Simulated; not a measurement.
# SbAs2O8Cs, a composed functional: a self-consistent calculation at fixed positions

Program: an electronic-structure code (development build), plane waves with its own PAW datasets. The cell is a known structure type with other elements put in, then strained and with its atoms displaced. It was generated, and needn't be a real material.

## Input

Lengths are in Å, energies in eV and positions fractional. Keys for the starting density, mixing and convergence are left out.

```yaml
crystal:
  lattice:
    - [4.861386, 0.001333, -0.013121]
    - [-2.429539, 4.219954, 0.00533]
    - [-0.025091, -0.002718, 9.306936]
  atoms:
    - { symbol: Sb, position: [0.996807, 0.994443, 0.501644] }
    - { symbol: As, position: [0.329004, 0.673983, 0.687228] }
    - { symbol: As, position: [0.66843, 0.343861, 0.308981] }
    - { symbol: O, position: [0.334704, 0.660168, 0.845467] }
    - { symbol: O, position: [0.663257, 0.326128, 0.153866] }
    - { symbol: O, position: [0.349877, 0.05663, 0.378834] }
    - { symbol: O, position: [0.938297, 0.285388, 0.380318] }
    - { symbol: O, position: [0.715803, 0.659902, 0.37448] }
    - { symbol: O, position: [0.661586, 0.94481, 0.622539] }
    - { symbol: O, position: [0.058734, 0.711123, 0.622503] }
    - { symbol: O, position: [0.292644, 0.355873, 0.626547] }
    - { symbol: Cs, position: [0.00406, 0.001576, 0.000116] }
kpoints:
  mp_grid: { grid: [4, 4, 2], shift: [0.0, 0.0, 0.5] }
magnetization:
  spin_polarized: false
scf:
  occupations: { method: fermi_dirac }
  lower_state_search: "off"
hamiltonian:
  pseudopotentials: { kind: paw }
  xc: { exchange: rpw86, correlation: vwn5 }
basis:
  ecutwfc: 420
```

## Result

- Free energy: -26872.9914 eV per cell, -2239.4159 eV per atom (its zero depends on the PAW datasets)
- Energy extrapolated to zero smearing: -26872.9914 eV per cell
- Valence electrons: 102
- k-points at the start of the run: 16
- Spin: not polarised

Electrons near each atom are the smooth valence density's integral over a sphere (radii in Å: Sb 1.40, As 1.40, O 0.95, Cs 1.40). The spheres may overlap, only waves up to 11 Å⁻¹ are summed, and the values aren't ionic charges.

| Atom | Electrons |
|---|---|
| Sb 1 | 14.13 |
| As 2 | 19.31 |
| As 3 | 19.10 |
| O 4 | 6.10 |
| O 5 | 6.17 |
| O 6 | 6.01 |
| O 7 | 6.03 |
| O 8 | 6.10 |
| O 9 | 6.05 |
| O 10 | 6.15 |
| O 11 | 6.06 |
| Cs 12 | 6.66 |

Long-wave Fourier components of the smooth valence density, as its integral over the cell times exp(-iG·r), in electrons:

| h k l | d, Å | Re | Im |
|---|---|---|---|
| 0 0 1 | 9.307 | -34.9 | 0.17 |
| 0 0 2 | 4.653 | -3.70 | -0.64 |
| 0 1 0 | 4.221 | -0.04 | 0.94 |
| 1 0 0 | 4.214 | 0.36 | 0.32 |
| 1 -1 0 | 4.212 | -0.05 | -0.43 |
| 1 0 -1 | 3.846 | -34.9 | -0.75 |
| 0 1 -1 | 3.845 | 23.0 | -1.47 |
| 1 -1 -1 | 3.843 | 23.9 | 0.54 |
| 0 1 1 | 3.843 | -34.0 | -0.62 |
| 1 0 1 | 3.831 | 23.3 | 0.05 |
| 1 -1 1 | 3.831 | -34.0 | -0.58 |
| 1 0 -2 | 3.131 | 30.3 | 0.11 |
| 1 -1 -2 | 3.130 | 11.7 | -0.33 |
| 0 1 -2 | 3.127 | 12.6 | 0.58 |

This state isn't known to be the ground state.
